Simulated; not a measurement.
# Ru2Si2La, a composed functional: a self-consistent calculation at fixed positions

Program: an electronic-structure code (development build), plane waves with its own PAW datasets. The cell is a known structure type with other elements put in, at an estimated volume. It was generated, and needn't be a real material.

## Input

Lengths are in Å, energies in eV and positions fractional. Keys for the starting density, mixing and convergence are left out.

```yaml
crystal:
  lattice:
    - [0.0, 4.20628, 0.0]
    - [4.20628, 0.0, 0.0]
    - [2.10314, 2.10314, -5.038572]
  atoms:
    - { symbol: Ru, position: [0.75, 0.25, 0.5] }
    - { symbol: Ru, position: [0.25, 0.75, 0.5] }
    - { symbol: Si, position: [0.375, 0.375, 0.25] }
    - { symbol: Si, position: [0.625, 0.625, 0.75] }
    - { symbol: La, position: [0.0, 0.0, 0.0] }
kpoints:
  mp_grid: { grid: [5, 5, 4], shift: [0.0, 0.0, 0.0] }
magnetization:
  spin_polarized: false
scf:
  occupations: { method: gaussian, width: 0.046 }
  lower_state_search: "off"
hamiltonian:
  pseudopotentials: { kind: paw }
  xc: { exchange: { rpbe: 0.3, slater: 0.7 }, correlation: pbe }
basis:
  ecutwfc: 420
```

## Result

- Free energy: -18830.6389 eV per cell, -3766.1278 eV per atom (its zero depends on the PAW datasets)
- Energy extrapolated to zero smearing: -18830.6372 eV per cell
- Valence electrons: 51
- k-points at the start of the run: 33
- Spin: not polarised

Electrons near each atom are the smooth valence density's integral over a sphere (radii in Å: Ru 1.40, Si 1.40, La 1.40). The spheres may overlap, only waves up to 11 Å⁻¹ are summed, and the values aren't ionic charges.

| Atom | Electrons |
|---|---|
| Ru 1 | 15.28 |
| Ru 2 | 15.28 |
| Si 3 | 3.75 |
| Si 4 | 3.75 |
| La 5 | 8.23 |

Long-wave Fourier components of the smooth valence density, as its integral over the cell times exp(-iG·r), in electrons:

| h k l | d, Å | Re | Im |
|---|---|---|---|
| 0 0 1 | 5.039 | -19.2 | 0.00 |
| 0 1 0 | 3.882 | 3.16 | 0.00 |
| 0 1 1 | 3.882 | 3.16 | 0.00 |
| 1 0 0 | 3.882 | 3.16 | 0.00 |
| 1 0 1 | 3.882 | 3.16 | 0.00 |
| 1 1 1 | 2.974 | -13.1 | 0.00 |
| 1 -1 0 | 2.974 | -13.1 | 0.00 |
| 0 1 2 | 2.625 | 4.01 | 0.00 |
| 0 1 -1 | 2.625 | 4.02 | 0.00 |
| 1 0 2 | 2.625 | 4.01 | 0.00 |
| 1 0 -1 | 2.625 | 4.02 | 0.00 |
| 1 1 0 | 2.561 | 19.1 | 0.00 |
| 1 1 2 | 2.561 | 19.1 | 0.00 |
| 1 -1 1 | 2.561 | 19.1 | 0.00 |

This state isn't known to be the ground state.
